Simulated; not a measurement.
# Ca2Ag2, ωPBEh: a self-consistent calculation at fixed positions

Program: an electronic-structure code (development build), plane waves with its own PAW datasets. The cell is strained, with displaced atoms. It was generated, and needn't be a real material.

## Input

Lengths are in Å, energies in eV and positions fractional. Keys for the starting density, mixing and convergence are left out.

```yaml
crystal:
  lattice:
    - [4.053144, -0.118359, 0.106491]
    - [2.193654, -5.798999, -0.009486]
    - [-0.122132, -0.050965, -4.716151]
  atoms:
    - { symbol: Ca, position: [0.118855, 0.70962, 0.741594] }
    - { symbol: Ca, position: [0.879615, 0.300018, 0.21923] }
    - { symbol: Ag, position: [0.310705, 0.166828, 0.761346] }
    - { symbol: Ag, position: [0.610285, 0.837803, 0.247395] }
kpoints:
  mp_grid: { grid: [3, 2, 3], shift: [0, 0, 0] }
magnetization:
  spin_polarized: false
scf:
  occupations: { method: fermi_dirac }
hamiltonian:
  pseudopotentials: { kind: paw }
  xc: wpbeh
basis:
  ecutwfc: 420
```

## Result

The hybrid ran on the mesh above. Its free energy and density were then corrected to a 5×3×4 mesh, by adding the change that a PBE run showed between the two meshes.

- Free energy: -18820.1676 eV per cell, -4705.0419 eV per atom (its zero depends on the PAW datasets)
- Valence electrons: 58
- k-points at the start of the run: 10
- Spin: not polarised

Electrons near each atom are the smooth valence density's integral over a sphere (radii in Å: Ca 1.40, Ag 1.40). The spheres may overlap, only waves up to 11 Å⁻¹ are summed, and the values aren't ionic charges.

| Atom | Electrons |
|---|---|
| Ca 1 | 8.35 |
| Ca 2 | 8.39 |
| Ag 3 | 18.10 |
| Ag 4 | 18.08 |

Long-wave Fourier components of the smooth valence density, as the integral over the cell of the density times exp(-iG·r), in electrons:

| h k l | d, Å | Re | Im |
|---|---|---|---|
| 0 1 0 | 5.731 | 12.7 | -0.11 |
| 0 0 1 | 4.710 | 2.44 | 0.09 |
| 1 1 0 | 3.886 | -22.7 | -7.00 |
| 1 0 0 | 3.745 | -6.96 | -4.14 |
| 0 1 1 | 3.683 | 12.8 | -2.25 |
| 0 1 -1 | 3.597 | -12.0 | -2.13 |
| 1 1 -1 | 3.063 | 11.5 | -1.21 |
| 1 0 -1 | 3.016 | -27.3 | -4.95 |
| 1 1 1 | 2.937 | -12.6 | -1.60 |
| 0 2 0 | 2.866 | -20.7 | 0.89 |
| 1 2 0 | 2.863 | -20.7 | -1.69 |
| 1 0 1 | 2.853 | 26.3 | 5.15 |
| 1 -1 0 | 2.699 | 0.10 | 2.08 |
| 0 2 1 | 2.475 | 22.7 | -0.77 |

This state isn't known to be the ground state.
